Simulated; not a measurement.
# Ba2ZnN2, PBE: a self-consistent calculation at fixed positions

Program: an electronic-structure code (development build), plane waves with its own PAW datasets. The cell is strained, with displaced atoms. It was generated, and needn't be a real material.

## Input

Lengths are in Å, energies in eV and positions fractional. Keys for the starting density, mixing and convergence are left out.

```yaml
crystal:
  lattice:
    - [0.002762, 4.156098, 0.000955]
    - [4.163071, 0.002762, -0.004022]
    - [2.089239, 2.077929, -6.529011]
  atoms:
    - { symbol: Ba, position: [0.326719, 0.34975, 0.32733] }
    - { symbol: Ba, position: [0.641916, 0.658912, 0.699804] }
    - { symbol: Zn, position: [0.9565, 0.941826, 0.013254] }
    - { symbol: "N", position: [0.134609, 0.135397, 0.733137] }
    - { symbol: "N", position: [0.850195, 0.846826, 0.283223] }
kpoints:
  mp_grid: { grid: [5, 5, 3], shift: [0.5, 0.0, 0.5] }
magnetization:
  spin_polarized: false
scf:
  occupations: { method: fermi_dirac }
  lower_state_search: "off"
hamiltonian:
  pseudopotentials: { kind: paw }
  xc: pbe
basis:
  ecutwfc: 420
```

## Result

- Free energy: -15988.1876 eV per cell, -3197.6375 eV per atom (its zero depends on the PAW datasets)
- Energy extrapolated to zero smearing: -15988.1858 eV per cell
- Valence electrons: 42
- k-points at the start of the run: 38
- Spin: not polarised

Electrons near each atom are the smooth valence density's integral over a sphere (radii in Å: Ba 1.40, Zn 1.40, N 1.02). The spheres may overlap, only waves up to 11 Å⁻¹ are summed, and the values aren't ionic charges.

| Atom | Electrons |
|---|---|
| Ba 1 | 7.42 |
| Ba 2 | 7.41 |
| Zn 3 | 12.07 |
| N 4 | 4.72 |
| N 5 | 4.77 |

Long-wave Fourier components of the smooth valence density, as its integral over the cell times exp(-iG·r), in electrons:

| h k l | d, Å | Re | Im |
|---|---|---|---|
| 0 0 1 | 6.527 | 3.37 | -0.32 |
| 0 1 1 | 3.969 | 9.43 | 3.34 |
| 0 1 0 | 3.964 | 8.33 | 3.87 |
| 1 0 0 | 3.961 | 8.89 | 2.27 |
| 1 0 1 | 3.960 | 9.35 | 1.72 |
| 0 0 2 | 3.264 | -4.26 | 0.25 |
| 0 1 2 | 3.011 | 9.10 | 0.59 |
| 1 0 -1 | 3.006 | 8.48 | 3.57 |
| 0 1 -1 | 3.005 | 8.21 | 3.38 |
| 1 0 2 | 3.005 | 9.24 | 0.73 |
| 1 1 1 | 2.943 | 20.5 | 4.67 |
| 1 -1 0 | 2.939 | 21.7 | -0.01 |
| 1 1 2 | 2.684 | 4.18 | 3.75 |
| 1 1 0 | 2.682 | 2.70 | 4.34 |

This state isn't known to be the ground state.
